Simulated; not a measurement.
# PbPr3, PBE: a self-consistent calculation at fixed positions

Program: an electronic-structure code (development build), plane waves with its own PAW datasets. The cell matches entry 1522502 of the Crystallography Open Database, at 0.967 times its volume per atom.

## Input

Lengths are in Å, energies in eV and positions fractional. Keys for the starting density, mixing and convergence are left out.

```yaml
crystal:
  lattice:
    - [4.89271866, 0.0, 0.0]
    - [0.0, 4.89271866, 0.0]
    - [0.0, 0.0, 4.89271866]
  atoms:
    - { symbol: Pb, position: [0.0, 0.0, 0.0], spin: 0.0 }
    - { symbol: Pr, position: [0.0, 0.5, 0.5], spin: 2.0 }
    - { symbol: Pr, position: [0.5, 0.0, 0.5], spin: 2.0 }
    - { symbol: Pr, position: [0.5, 0.5, 0.0], spin: 2.0 }
kpoints:
  mp_grid: { grid: [4, 4, 4], shift: [0.5, 0.5, 0.5] }
magnetization:
  spin_polarized: true
scf:
  occupations: { method: cold, width: 0.1514 }
hamiltonian:
  pseudopotentials: { kind: paw }
  xc: pbe
basis:
  ecutwfc: 420
```

## Result

- Free energy: -32711.3591 eV per cell, -8177.8398 eV per atom (its zero depends on the PAW datasets)
- Energy extrapolated to zero smearing: -32711.3582 eV per cell
- Valence electrons: 53
- k-points at the start of the run: 32 (the crystal's symmetry wasn't imposed)
- Spin: collinear
- Total spin moment of the cell: about 8.4 μB

Electrons near each atom are the smooth valence density's integral over a sphere (radii in Å: Pb 1.40, Pr 1.40). The spheres may overlap, only waves up to 11 Å⁻¹ are summed, and the values aren't ionic charges. The spin moments are the program's own, from other spheres that don't overlap.

| Atom | Electrons | Spin moment, μB |
|---|---|---|
| Pb 1 | 12.19 | -0.06 |
| Pr 2 | 10.57 | 2.53 |
| Pr 3 | 10.56 | 2.54 |
| Pr 4 | 10.56 | 2.54 |

Long-wave Fourier components of the smooth valence density, as its integral over the cell times exp(-iG·r), in electrons:

| h k l | d, Å | Re | Im |
|---|---|---|---|
| 0 0 1 | 4.893 | 1.66 | 0.00 |
| 0 1 0 | 4.893 | 1.66 | 0.00 |
| 1 0 0 | 4.893 | 1.64 | 0.00 |
| 0 1 1 | 3.460 | 1.98 | 0.00 |
| 0 1 -1 | 3.460 | 1.98 | 0.00 |
| 1 0 1 | 3.460 | 1.97 | 0.00 |
| 1 0 -1 | 3.460 | 1.97 | 0.00 |
| 1 1 0 | 3.460 | 1.97 | 0.00 |
| 1 -1 0 | 3.460 | 1.97 | 0.00 |
| 1 1 1 | 2.825 | 22.4 | 0.00 |
| 1 1 -1 | 2.825 | 22.3 | 0.00 |
| 1 -1 1 | 2.825 | 22.3 | 0.00 |
| 1 -1 -1 | 2.825 | 22.4 | 0.00 |
| 0 0 2 | 2.446 | 17.9 | 0.00 |

This state isn't known to be the ground state. An open f shell has many self-consistent states, and a run often ends in a higher one.
